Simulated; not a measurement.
# WTe, a composed functional: a self-consistent calculation at fixed positions

Program: an electronic-structure code (development build), plane waves with its own PAW datasets. The cell is a known structure type with other elements put in, then strained and with its atoms displaced. It was generated, and needn't be a real material.

## Input

Lengths are in Å, energies in eV and positions fractional. Keys for the starting density, mixing and convergence are left out.

```yaml
crystal:
  lattice:
    - [3.584874, -0.003932, -0.01086]
    - [-0.003932, 3.559568, -0.00056]
    - [-0.01086, -0.00056, 3.573874]
  atoms:
    - { symbol: W, position: [0.926045, 0.089551, 0.982927] }
    - { symbol: Te, position: [0.491468, 0.553065, 0.48381] }
kpoints:
  mp_grid: { grid: [5, 5, 5], shift: [0.0, 0.5, 0.0] }
magnetization:
  spin_polarized: false
scf:
  occupations: { method: fermi_dirac, width: 0.0171 }
  lower_state_search: "off"
hamiltonian:
  pseudopotentials: { kind: paw }
  xc: { exchange: { slater: 0.63, rpbe: 0.37 }, correlation: lyp }
basis:
  ecutwfc: 420
```

## Result

- Free energy: -17004.9758 eV per cell, -8502.4879 eV per atom (its zero depends on the PAW datasets)
- Energy extrapolated to zero smearing: -17004.9740 eV per cell
- Valence electrons: 30
- k-points at the start of the run: 63
- Spin: not polarised

Electrons near each atom are the smooth valence density's integral over a sphere (radii in Å: W 1.40, Te 1.40). The spheres may overlap, only waves up to 11 Å⁻¹ are summed, and the values aren't ionic charges.

| Atom | Electrons |
|---|---|
| W 1 | 12.06 |
| Te 2 | 14.10 |

Long-wave Fourier components of the smooth valence density, as its integral over the cell times exp(-iG·r), in electrons:

| h k l | d, Å | Re | Im |
|---|---|---|---|
| 1 0 0 | 3.585 | -2.94 | 3.36 |
| 0 0 1 | 3.574 | -2.02 | -0.16 |
| 0 1 0 | 3.560 | -2.79 | -1.13 |
| 1 0 -1 | 2.539 | 13.4 | 1.69 |
| 1 -1 0 | 2.529 | 10.3 | 7.97 |
| 1 0 1 | 2.523 | 12.7 | 4.38 |
| 1 1 0 | 2.523 | 13.4 | -2.73 |
| 0 1 -1 | 2.522 | 11.7 | -6.93 |
| 0 1 1 | 2.522 | 12.9 | -4.36 |
| 1 -1 -1 | 2.068 | -3.50 | 1.53 |
| 1 1 -1 | 2.066 | -1.75 | 1.48 |
| 1 -1 1 | 2.060 | -3.76 | 0.79 |
| 1 1 1 | 2.057 | -2.01 | 1.14 |
| 2 0 0 | 1.792 | 6.90 | 3.01 |

This state isn't known to be the ground state.
